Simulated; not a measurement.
# RuN2F6, LDA: a self-consistent calculation at fixed positions

Program: an electronic-structure code (development build), plane waves with its own PAW datasets. The cell is a known structure type with other elements put in, at an estimated volume. It was generated, and needn't be a real material.

## Input

Lengths are in Å, energies in eV and positions fractional. Keys for the starting density, mixing and convergence are left out.

```yaml
crystal:
  lattice:
    - [3.036428, 5.259244, 0.0]
    - [-3.036428, 5.259244, 0.0]
    - [0.0, 0.0, 4.725014]
  atoms:
    - { symbol: Ru, position: [0.0, 0.0, 0.0] }
    - { symbol: "N", position: [0.6667, 0.6666, 0.703] }
    - { symbol: "N", position: [0.3333, 0.3334, 0.297] }
    - { symbol: F, position: [0.3126, 0.8437, 0.2324] }
    - { symbol: F, position: [0.8437, 0.3126, 0.2324] }
    - { symbol: F, position: [0.8437, 0.8437, 0.2324] }
    - { symbol: F, position: [0.1563, 0.1563, 0.7676] }
    - { symbol: F, position: [0.1563, 0.6874, 0.7676] }
    - { symbol: F, position: [0.6874, 0.1563, 0.7676] }
kpoints:
  mp_grid: { grid: [4, 4, 4], shift: [0.0, 0.0, 0.0] }
magnetization:
  spin_polarized: false
scf:
  occupations: { method: fermi_dirac }
  lower_state_search: "off"
hamiltonian:
  pseudopotentials: { kind: paw }
  xc: lda
basis:
  ecutwfc: 420
```

## Result

- Free energy: -11244.6585 eV per cell, -1249.4065 eV per atom (its zero depends on the PAW datasets)
- Energy extrapolated to zero smearing: -11244.2618 eV per cell
- Valence electrons: 68
- k-points at the start of the run: 24
- Spin: not polarised

Electrons near each atom are the smooth valence density's integral over a sphere (radii in Å: Ru 1.40, N 1.02, F 0.96). The spheres may overlap, only waves up to 11 Å⁻¹ are summed, and the values aren't ionic charges.

| Atom | Electrons |
|---|---|
| Ru 1 | 15.25 |
| N 2 | 3.86 |
| N 3 | 3.86 |
| F 4 | 6.54 |
| F 5 | 6.54 |
| F 6 | 6.54 |
| F 7 | 6.54 |
| F 8 | 6.54 |
| F 9 | 6.54 |

Long-wave Fourier components of the smooth valence density, as its integral over the cell times exp(-iG·r), in electrons:

| h k l | d, Å | Re | Im |
|---|---|---|---|
| 0 1 0 | 5.259 | 18.1 | 0.00 |
| 1 0 0 | 5.259 | 18.1 | 0.00 |
| 1 1 0 | 5.259 | 18.1 | 0.00 |
| 0 0 1 | 4.725 | 14.2 | 0.00 |
| 0 1 1 | 3.515 | 15.2 | 0.00 |
| 0 1 -1 | 3.515 | 9.50 | 0.00 |
| 1 0 1 | 3.515 | 15.2 | 0.00 |
| 1 0 -1 | 3.515 | 9.50 | 0.00 |
| 1 1 1 | 3.515 | 9.50 | 0.00 |
| 1 1 -1 | 3.515 | 15.2 | 0.00 |
| 1 -1 0 | 3.036 | 5.02 | 0.00 |
| 1 2 0 | 3.036 | 5.02 | 0.00 |
| 2 1 0 | 3.036 | 5.02 | 0.00 |
| 0 2 0 | 2.630 | -9.01 | 0.00 |

This state isn't known to be the ground state.
